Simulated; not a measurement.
# PbGeTe3, PBE: a self-consistent calculation at fixed positions

Program: an electronic-structure code (development build), plane waves with its own PAW datasets. The cell is a slab in vacuum. It was generated, and needn't be a real material.

## Input

Lengths are in Å, energies in eV and positions fractional. Keys for the starting density, mixing and convergence are left out.

```yaml
crystal:
  lattice:
    - [7.098766, 0.0, 0.0]
    - [3.564918, -6.131165, 0.0]
    - [0.0, 0.0, 20.84690404]
  atoms:
    - { symbol: Pb, position: [0.314566, 0.333549, 0.54666705] }
    - { symbol: Ge, position: [0.011133, 0.985324, 0.50450536] }
    - { symbol: Te, position: [0.665756, 0.973708, 0.45700334] }
    - { symbol: Te, position: [0.001236, 0.288332, 0.46388339] }
    - { symbol: Te, position: [0.344855, 0.660996, 0.45333295] }
kpoints:
  mp_grid: { grid: [3, 3, 1], shift: [0.0, 0.0, 0.0] }
magnetization:
  spin_polarized: false
scf:
  occupations: { method: fermi_dirac }
hamiltonian:
  pseudopotentials: { kind: paw }
  xc: pbe
basis:
  ecutwfc: 420
```

## Result

- Free energy: -37139.7960 eV per cell, -7427.9592 eV per atom (its zero depends on the PAW datasets)
- Energy extrapolated to zero smearing: -37139.7298 eV per cell
- Valence electrons: 76
- k-points at the start of the run: 5
- Spin: not polarised

Electrons near each atom are the smooth valence density's integral over a sphere (radii in Å: Pb 1.40, Ge 1.40, Te 1.40). The spheres may overlap, only waves up to 11 Å⁻¹ are summed, and the values aren't ionic charges.

| Atom | Electrons |
|---|---|
| Pb 1 | 11.90 |
| Ge 2 | 13.08 |
| Te 3 | 13.99 |
| Te 4 | 14.21 |
| Te 5 | 14.03 |

Long-wave Fourier components of the smooth valence density, as its integral over the cell times exp(-iG·r), in electrons:

| h k l | d, Å | Re | Im |
|---|---|---|---|
| 0 0 1 | 20.847 | -72.7 | -8.04 |
| 0 0 2 | 10.424 | 63.7 | 14.9 |
| 0 0 3 | 6.949 | -50.5 | -19.8 |
| 1 1 0 | 6.150 | 7.09 | 6.38 |
| 1 0 0 | 6.137 | 6.90 | -11.1 |
| 0 1 0 | 6.131 | 9.60 | -8.30 |
| 1 1 1 | 5.899 | -10.1 | -8.36 |
| 1 1 -1 | 5.899 | -4.21 | -3.36 |
| 1 0 1 | 5.887 | -4.37 | 10.5 |
| 1 0 -1 | 5.887 | -10.2 | 10.5 |
| 0 1 1 | 5.882 | -5.88 | 5.90 |
| 0 1 -1 | 5.882 | -13.5 | 10.1 |
| 1 1 2 | 5.297 | 12.9 | 8.94 |
| 1 1 -2 | 5.297 | 1.86 | -0.08 |

This state isn't known to be the ground state.
